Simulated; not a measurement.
# Li2Cu2V2O8, a composed functional: a self-consistent calculation at fixed positions

Program: an electronic-structure code (development build), plane waves with its own PAW datasets. The cell matches entry 1000251 of the Crystallography Open Database, at 0.989 times its volume per atom.

## Input

Lengths are in Å, energies in eV and positions fractional. Keys for the starting density, mixing and convergence are left out.

```yaml
crystal:
  lattice:
    - [0.0, 5.78781, 0.0]
    - [5.641347, 0.0, 0.0]
    - [2.820673, 2.893905, -4.363027]
  atoms:
    - { symbol: Li, position: [0.0, 0.0, 0.5] }
    - { symbol: Li, position: [0.0, 0.5, 0.5] }
    - { symbol: Cu, position: [0.0, 0.0, 0.0] }
    - { symbol: Cu, position: [0.5, 0.0, 0.0] }
    - { symbol: V, position: [0.636, 0.386, 0.228] }
    - { symbol: V, position: [0.364, 0.614, 0.772] }
    - { symbol: O, position: [0.2912, 0.2748, 0.4504] }
    - { symbol: O, position: [0.7584, 0.2748, 0.4504] }
    - { symbol: O, position: [0.7088, 0.7252, 0.5496] }
    - { symbol: O, position: [0.2416, 0.7252, 0.5496] }
    - { symbol: O, position: [0.2493, 0.2345, 0.0014] }
    - { symbol: O, position: [0.2493, 0.7641, 0.0014] }
    - { symbol: O, position: [0.7507, 0.2359, 0.9986] }
    - { symbol: O, position: [0.7507, 0.7655, 0.9986] }
kpoints:
  mp_grid: { grid: [4, 4, 4], shift: [0.0, 0.0, 0.5] }
magnetization:
  spin_polarized: false
scf:
  occupations: { method: fermi_dirac, width: 0.0916 }
  lower_state_search: "off"
hamiltonian:
  pseudopotentials: { kind: paw }
  xc: { exchange: { rpbe: 0.18, b88: 0.82 }, correlation: pbe }
total_charge: 2
basis:
  ecutwfc: 420
```

## Result

- Free energy: -24083.2332 eV per cell, -1720.2309 eV per atom (its zero depends on the PAW datasets)
- Energy extrapolated to zero smearing: -24083.1354 eV per cell
- Valence electrons: 116
- k-points at the start of the run: 17
- Spin: not polarised

Electrons near each atom are the smooth valence density's integral over a sphere (radii in Å: Li 1.40, Cu 1.40, V 1.40, O 0.95). The spheres may overlap, only waves up to 11 Å⁻¹ are summed, and the values aren't ionic charges.

| Atom | Electrons |
|---|---|
| Li 1 | 3.10 |
| Li 2 | 3.10 |
| Cu 3 | 18.75 |
| Cu 4 | 18.75 |
| V 5 | 14.49 |
| V 6 | 14.49 |
| O 7 | 5.64 |
| O 8 | 5.64 |
| O 9 | 5.64 |
| O 10 | 5.64 |
| O 11 | 5.64 |
| O 12 | 5.64 |
| O 13 | 5.64 |
| O 14 | 5.64 |

Long-wave Fourier components of the smooth valence density, as its integral over the cell times exp(-iG·r), in electrons:

| h k l | d, Å | Re | Im |
|---|---|---|---|
| 1 0 0 | 4.823 | -11.1 | 0.00 |
| 1 0 1 | 4.823 | 11.1 | 0.00 |
| 0 1 0 | 4.737 | 16.3 | 0.00 |
| 0 1 1 | 4.737 | 16.3 | 0.00 |
| 0 0 1 | 4.363 | 31.6 | 0.00 |
| 1 1 0 | 2.964 | 16.5 | 0.00 |
| 1 1 2 | 2.964 | -16.5 | 0.00 |
| 1 -1 1 | 2.964 | -16.5 | 0.00 |
| 1 -1 -1 | 2.964 | 16.5 | 0.00 |
| 2 0 1 | 2.894 | 8.39 | 0.00 |
| 0 2 1 | 2.821 | 40.2 | 0.00 |
| 1 0 2 | 2.599 | 14.0 | 0.00 |
| 1 0 -1 | 2.599 | -14.0 | 0.00 |
| 0 1 -1 | 2.585 | 43.5 | 0.00 |

This state isn't known to be the ground state.
